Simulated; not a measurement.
# Os2Rh2Ba, a composed functional: a self-consistent calculation at fixed positions

Program: an electronic-structure code (development build), plane waves with its own PAW datasets. The cell is a known structure type with other elements put in, at an estimated volume. It was generated, and needn't be a real material.

## Input

Lengths are in Å, energies in eV and positions fractional. Keys for the starting density, mixing and convergence are left out.

```yaml
crystal:
  lattice:
    - [0.0, 4.154282, 0.0]
    - [4.154282, 0.0, 0.0]
    - [2.077141, 2.077141, -6.021333]
  atoms:
    - { symbol: Os, position: [0.75, 0.25, 0.5] }
    - { symbol: Os, position: [0.25, 0.75, 0.5] }
    - { symbol: Rh, position: [0.375, 0.375, 0.25] }
    - { symbol: Rh, position: [0.625, 0.625, 0.75] }
    - { symbol: Ba, position: [0.0, 0.0, 0.0] }
kpoints:
  mp_grid: { grid: [3, 3, 2], shift: [0, 0, 0] }
magnetization:
  spin_polarized: false
scf:
  occupations: { method: fermi_dirac }
hamiltonian:
  pseudopotentials: { kind: paw }
  xc: { preset: r2scan0, exx: 0.316 }
basis:
  ecutwfc: 500
```

## Result

The hybrid ran on the mesh above. Its free energy and density were then corrected to a 5×5×3 mesh, by adding the change that an r2SCAN run showed between the two meshes.

- Free energy: -41572.6015 eV per cell, -8314.5203 eV per atom (its zero depends on the PAW datasets)
- Valence electrons: 76
- k-points at the start of the run: 8
- Spin: not polarised

Electrons near each atom are the smooth valence density's integral over a sphere (radii in Å: Os 1.40, Rh 1.40, Ba 1.40). The spheres may overlap, only waves up to 11 Å⁻¹ are summed, and the values aren't ionic charges.

| Atom | Electrons |
|---|---|
| Os 1 | 14.74 |
| Os 2 | 14.74 |
| Rh 3 | 16.44 |
| Rh 4 | 16.44 |
| Ba 5 | 7.40 |

Long-wave Fourier components of the smooth valence density, as its integral over the cell times exp(-iG·r), in electrons:

| h k l | d, Å | Re | Im |
|---|---|---|---|
| 0 0 1 | 6.021 | -20.2 | 0.00 |
| 0 1 0 | 3.927 | -13.1 | 0.00 |
| 0 1 1 | 3.927 | -13.1 | 0.00 |
| 1 0 0 | 3.927 | -13.1 | 0.00 |
| 1 0 1 | 3.927 | -13.1 | 0.00 |
| 0 0 2 | 3.011 | -0.14 | 0.00 |
| 1 1 1 | 2.938 | 6.61 | 0.00 |
| 1 -1 0 | 2.938 | 6.60 | 0.00 |
| 0 1 2 | 2.887 | 17.8 | 0.00 |
| 0 1 -1 | 2.887 | 17.8 | 0.00 |
| 1 0 2 | 2.887 | 17.8 | 0.00 |
| 1 0 -1 | 2.887 | 17.8 | 0.00 |
| 1 1 0 | 2.640 | 18.2 | 0.00 |
| 1 1 2 | 2.640 | 18.2 | 0.00 |

This state isn't known to be the ground state.
